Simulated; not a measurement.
# Cs2NbCl5F, PBE: a self-consistent calculation at fixed positions

Program: an electronic-structure code (development build), plane waves with its own PAW datasets. The cell is a crystal's, with a point defect. It was generated, and needn't be a real material.

## Input

Lengths are in Å, energies in eV and positions fractional. Keys for the starting density, mixing and convergence are left out.

```yaml
crystal:
  lattice:
    - [0.004029, 5.031073, 5.114677]
    - [5.108266, -0.024529, 5.143235]
    - [5.061964, 5.01333, 0.021773]
  atoms:
    - { symbol: Cs, position: [0.239909, 0.27168, 0.242783] }
    - { symbol: Cs, position: [0.747587, 0.754601, 0.749624] }
    - { symbol: Nb, position: [0.998701, 0.997694, 0.013586] }
    - { symbol: Cl, position: [0.769771, 0.229968, 0.217316] }
    - { symbol: Cl, position: [0.231535, 0.76684, 0.231311] }
    - { symbol: Cl, position: [0.233326, 0.764087, 0.755668] }
    - { symbol: Cl, position: [0.761672, 0.229077, 0.763639] }
    - { symbol: F, position: [0.2324, 0.225416, 0.770049] }
    - { symbol: Cl, position: [0.765849, 0.756016, 0.238163] }
kpoints:
  mp_grid: { grid: [3, 3, 3], shift: [0.5, 0.0, 0.5] }
magnetization:
  spin_polarized: false
scf:
  occupations: { method: fermi_dirac }
  lower_state_search: "off"
hamiltonian:
  pseudopotentials: { kind: paw }
  xc: pbe
basis:
  ecutwfc: 420
```

## Result

- Free energy: -22112.8465 eV per cell, -2456.9829 eV per atom (its zero depends on the PAW datasets)
- Energy extrapolated to zero smearing: -22112.7221 eV per cell
- Valence electrons: 73
- k-points at the start of the run: 14
- Spin: not polarised

Electrons near each atom are the smooth valence density's integral over a sphere (radii in Å: Cs 1.40, Nb 1.40, Cl 1.28, F 0.96). The spheres may overlap, only waves up to 11 Å⁻¹ are summed, and the values aren't ionic charges.

| Atom | Electrons |
|---|---|
| Cs 1 | 6.69 |
| Cs 2 | 6.69 |
| Nb 3 | 11.38 |
| Cl 4 | 6.34 |
| Cl 5 | 6.31 |
| Cl 6 | 6.23 |
| Cl 7 | 6.24 |
| F 8 | 6.61 |
| Cl 9 | 6.24 |

Long-wave Fourier components of the smooth valence density, as its integral over the cell times exp(-iG·r), in electrons:

| h k l | d, Å | Re | Im |
|---|---|---|---|
| 0 1 0 | 5.902 | 13.7 | -0.46 |
| 1 1 1 | 5.864 | 14.1 | -1.10 |
| 1 0 0 | 5.858 | 14.6 | -0.72 |
| 0 0 1 | 5.831 | 14.6 | 0.20 |
| 1 1 0 | 5.118 | 8.50 | 0.34 |
| 0 1 1 | 5.083 | 10.6 | -0.43 |
| 1 0 1 | 5.034 | 10.5 | -1.32 |
| 1 2 1 | 3.624 | 6.20 | -2.86 |
| 1 -1 0 | 3.592 | 9.28 | 0.58 |
| 0 1 -1 | 3.591 | 5.98 | -1.68 |
| 1 0 -1 | 3.589 | 6.11 | 1.18 |
| 2 1 1 | 3.587 | 5.98 | -0.85 |
| 1 1 2 | 3.562 | 9.33 | -3.08 |
| 1 2 0 | 3.091 | 6.31 | 1.81 |

This state isn't known to be the ground state.
